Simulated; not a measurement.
# Rb2Cl6Pt, a composed functional: a self-consistent calculation at fixed positions

Program: an electronic-structure code (development build), plane waves with its own PAW datasets. The cell is a known structure type with other elements put in, then strained and with its atoms displaced. It was generated, and needn't be a real material.

## Input

Lengths are in Å, energies in eV and positions fractional. Keys for the starting density, mixing and convergence are left out.

```yaml
crystal:
  lattice:
    - [-0.069212, 5.002963, 5.005693]
    - [4.923498, -0.032695, 4.969175]
    - [5.012793, 5.055741, -0.12199]
  atoms:
    - { symbol: Rb, position: [0.218726, 0.238876, 0.261368] }
    - { symbol: Rb, position: [0.743418, 0.774121, 0.761364] }
    - { symbol: Cl, position: [0.255919, 0.268995, 0.720419] }
    - { symbol: Cl, position: [0.774241, 0.746159, 0.240169] }
    - { symbol: Cl, position: [0.769622, 0.2657, 0.213088] }
    - { symbol: Cl, position: [0.218537, 0.764644, 0.768166] }
    - { symbol: Cl, position: [0.258159, 0.731795, 0.248149] }
    - { symbol: Cl, position: [0.736667, 0.24427, 0.77516] }
    - { symbol: Pt, position: [0.978983, 0.993648, 0.010673] }
kpoints:
  mp_grid: { grid: [3, 3, 3], shift: [0.5, 0.0, 0.0] }
magnetization:
  spin_polarized: false
scf:
  occupations: { method: fermi_dirac }
  lower_state_search: "off"
hamiltonian:
  pseudopotentials: { kind: paw }
  xc:
    exchange: { pbe: { weight: 1.0, kappa: 0.533, mu: 0.2608 } }
    correlation: pbesol
basis:
  ecutwfc: 420
```

## Result

- Free energy: -25692.8139 eV per cell, -2854.7571 eV per atom (its zero depends on the PAW datasets)
- Energy extrapolated to zero smearing: -25692.8110 eV per cell
- Valence electrons: 78
- k-points at the start of the run: 14
- Spin: not polarised

Electrons near each atom are the smooth valence density's integral over a sphere (radii in Å: Rb 1.40, Cl 1.28, Pt 1.40). The spheres may overlap, only waves up to 11 Å⁻¹ are summed, and the values aren't ionic charges.

| Atom | Electrons |
|---|---|
| Rb 1 | 7.43 |
| Rb 2 | 7.43 |
| Cl 3 | 6.07 |
| Cl 4 | 6.21 |
| Cl 5 | 6.18 |
| Cl 6 | 6.18 |
| Cl 7 | 6.09 |
| Cl 8 | 6.14 |
| Pt 9 | 16.82 |

Long-wave Fourier components of the smooth valence density, as its integral over the cell times exp(-iG·r), in electrons:

| h k l | d, Å | Re | Im |
|---|---|---|---|
| 0 0 1 | 5.912 | 17.7 | -1.02 |
| 1 0 0 | 5.831 | 18.1 | 2.03 |
| 0 1 0 | 5.773 | 15.5 | 0.50 |
| 1 1 1 | 5.724 | 13.9 | 1.47 |
| 1 1 0 | 5.046 | 12.5 | 3.48 |
| 1 0 1 | 5.045 | 12.5 | 2.35 |
| 0 1 1 | 5.001 | 12.7 | 2.31 |
| 1 0 -1 | 3.609 | 13.8 | 7.22 |
| 0 1 -1 | 3.598 | 13.6 | 0.55 |
| 1 1 2 | 3.558 | 13.5 | 0.68 |
| 1 -1 0 | 3.545 | 13.5 | 1.72 |
| 2 1 1 | 3.538 | 12.7 | 5.08 |
| 1 2 1 | 3.497 | 12.8 | 3.58 |
| 1 1 -1 | 3.082 | 16.0 | 2.58 |

This state isn't known to be the ground state.
